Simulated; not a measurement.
# Ta2O6Li2, PBEsol: a self-consistent calculation at fixed positions

Program: an electronic-structure code (development build), plane waves with its own PAW datasets. The cell is strained, with displaced atoms. It was generated, and needn't be a real material.

## Input

Lengths are in Å, energies in eV and positions fractional. Keys for the starting density, mixing and convergence are left out.

```yaml
crystal:
  lattice:
    - [5.154289, -0.001556, 0.004769]
    - [-2.578492, 4.437295, 0.01179]
    - [-2.573343, 1.494207, 4.58956]
  atoms:
    - { symbol: Ta, position: [0.990768, 0.005587, 0.995982] }
    - { symbol: Ta, position: [0.504945, 0.475524, 0.519467] }
    - { symbol: O, position: [0.111159, 0.274659, 0.215485] }
    - { symbol: O, position: [0.704743, 0.628661, 0.217303] }
    - { symbol: O, position: [0.400214, 0.893272, 0.234688] }
    - { symbol: O, position: [0.196262, 0.375017, 0.667554] }
    - { symbol: O, position: [0.890439, 0.782369, 0.713474] }
    - { symbol: O, position: [0.608409, 0.108405, 0.704172] }
    - { symbol: Li, position: [0.31813, 0.731892, 0.863418] }
    - { symbol: Li, position: [0.794148, 0.238243, 0.350722] }
kpoints:
  mp_grid: { grid: [4, 4, 4], shift: [0.5, 0.0, 0.5] }
magnetization:
  spin_polarized: false
scf:
  occupations: { method: fermi_dirac }
  lower_state_search: "off"
hamiltonian:
  pseudopotentials: { kind: paw }
  xc: pbesol
basis:
  ecutwfc: 420
```

## Result

- Free energy: -23395.2756 eV per cell, -2339.5276 eV per atom (its zero depends on the PAW datasets)
- Energy extrapolated to zero smearing: -23395.2756 eV per cell
- Valence electrons: 68
- k-points at the start of the run: 32
- Spin: not polarised

Electrons near each atom are the smooth valence density's integral over a sphere (radii in Å: Ta 1.40, O 0.95, Li 1.40). The spheres may overlap, only waves up to 11 Å⁻¹ are summed, and the values aren't ionic charges.

| Atom | Electrons |
|---|---|
| Ta 1 | 11.61 |
| Ta 2 | 12.04 |
| O 3 | 5.76 |
| O 4 | 5.78 |
| O 5 | 5.68 |
| O 6 | 5.81 |
| O 7 | 5.73 |
| O 8 | 5.84 |
| Li 9 | 3.48 |
| Li 10 | 3.63 |

Long-wave Fourier components of the smooth valence density, as its integral over the cell times exp(-iG·r), in electrons:

| h k l | d, Å | Re | Im |
|---|---|---|---|
| 0 0 1 | 4.587 | -2.47 | 0.34 |
| 1 0 0 | 4.245 | -0.33 | 1.14 |
| 1 -1 -1 | 4.243 | -0.70 | 1.10 |
| 0 1 0 | 4.215 | 1.15 | -1.56 |
| 0 1 1 | 3.740 | 15.3 | 5.83 |
| 1 -1 0 | 3.739 | 14.9 | 4.66 |
| 1 0 -1 | 3.732 | 14.7 | -2.81 |
| 1 0 1 | 2.729 | 9.95 | -0.18 |
| 1 -1 -2 | 2.726 | 9.10 | 4.53 |
| 0 1 -1 | 2.710 | 11.0 | 3.40 |
| 2 -1 -1 | 2.577 | 1.30 | -0.60 |
| 1 -2 -1 | 2.566 | 5.25 | 0.10 |
| 1 1 0 | 2.565 | 1.41 | -0.86 |
| 0 1 2 | 2.345 | -3.80 | 0.45 |

This state isn't known to be the ground state.
